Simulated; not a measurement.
# SrPt3In2, HSE06: a self-consistent calculation at fixed positions

Program: an electronic-structure code (development build), plane waves with its own PAW datasets. The cell is a known structure type with other elements put in, then strained and with its atoms displaced. It was generated, and needn't be a real material.

## Input

Lengths are in Å, energies in eV and positions fractional. Keys for the starting density, mixing and convergence are left out.

```yaml
crystal:
  lattice:
    - [5.872047, -0.011359, -0.077445]
    - [-2.945861, 5.277699, -0.040517]
    - [-0.053252, -0.062915, 4.131947]
  atoms:
    - { symbol: Sr, position: [0.011208, 0.008671, 0.97625] }
    - { symbol: Pt, position: [0.505792, 0.99599, 0.503644] }
    - { symbol: Pt, position: [0.471581, 0.495565, 0.491823] }
    - { symbol: Pt, position: [0.003899, 0.502408, 0.519718] }
    - { symbol: In, position: [0.676881, 0.338389, 0.00035] }
    - { symbol: In, position: [0.334714, 0.687709, 0.00027] }
kpoints:
  mp_grid: { grid: [2, 2, 3], shift: [0, 0, 0] }
magnetization:
  spin_polarized: false
scf:
  occupations: { method: fermi_dirac }
hamiltonian:
  pseudopotentials: { kind: paw }
  xc: hse06
basis:
  ecutwfc: 420
```

## Result

The hybrid ran on the mesh above. Its free energy and density were then corrected to a 4×4×4 mesh, by adding the change that a PBE run showed between the two meshes.

- Free energy: -52330.0422 eV per cell, -8721.6737 eV per atom (its zero depends on the PAW datasets)
- Valence electrons: 90
- k-points at the start of the run: 8
- Spin: not polarised

Electrons near each atom are the smooth valence density's integral over a sphere (radii in Å: Sr 1.40, Pt 1.40, In 1.40). The spheres may overlap, only waves up to 11 Å⁻¹ are summed, and the values aren't ionic charges.

| Atom | Electrons |
|---|---|
| Sr 1 | 7.97 |
| Pt 2 | 17.04 |
| Pt 3 | 17.00 |
| Pt 4 | 17.07 |
| In 5 | 11.68 |
| In 6 | 11.81 |

Long-wave Fourier components of the smooth valence density, as its integral over the cell times exp(-iG·r), in electrons:

| h k l | d, Å | Re | Im |
|---|---|---|---|
| 0 1 0 | 5.270 | -17.5 | 0.57 |
| 1 -1 0 | 5.138 | -19.9 | 2.68 |
| 1 0 0 | 5.119 | -17.6 | -2.64 |
| 0 0 1 | 4.130 | -15.9 | 2.22 |
| 0 1 -1 | 3.299 | 9.30 | -0.01 |
| 1 0 -1 | 3.275 | 8.90 | -0.71 |
| 1 -1 -1 | 3.232 | 7.40 | -1.51 |
| 1 -1 1 | 3.206 | 7.48 | -4.59 |
| 0 1 1 | 3.204 | 9.02 | 0.36 |
| 1 0 1 | 3.157 | 8.53 | 4.31 |
| 1 -2 0 | 3.021 | 8.55 | 1.79 |
| 1 1 0 | 3.009 | 8.30 | 0.42 |
| 2 -1 0 | 2.935 | 8.93 | -4.40 |
| 0 2 0 | 2.635 | 24.6 | 1.58 |

This state isn't known to be the ground state.
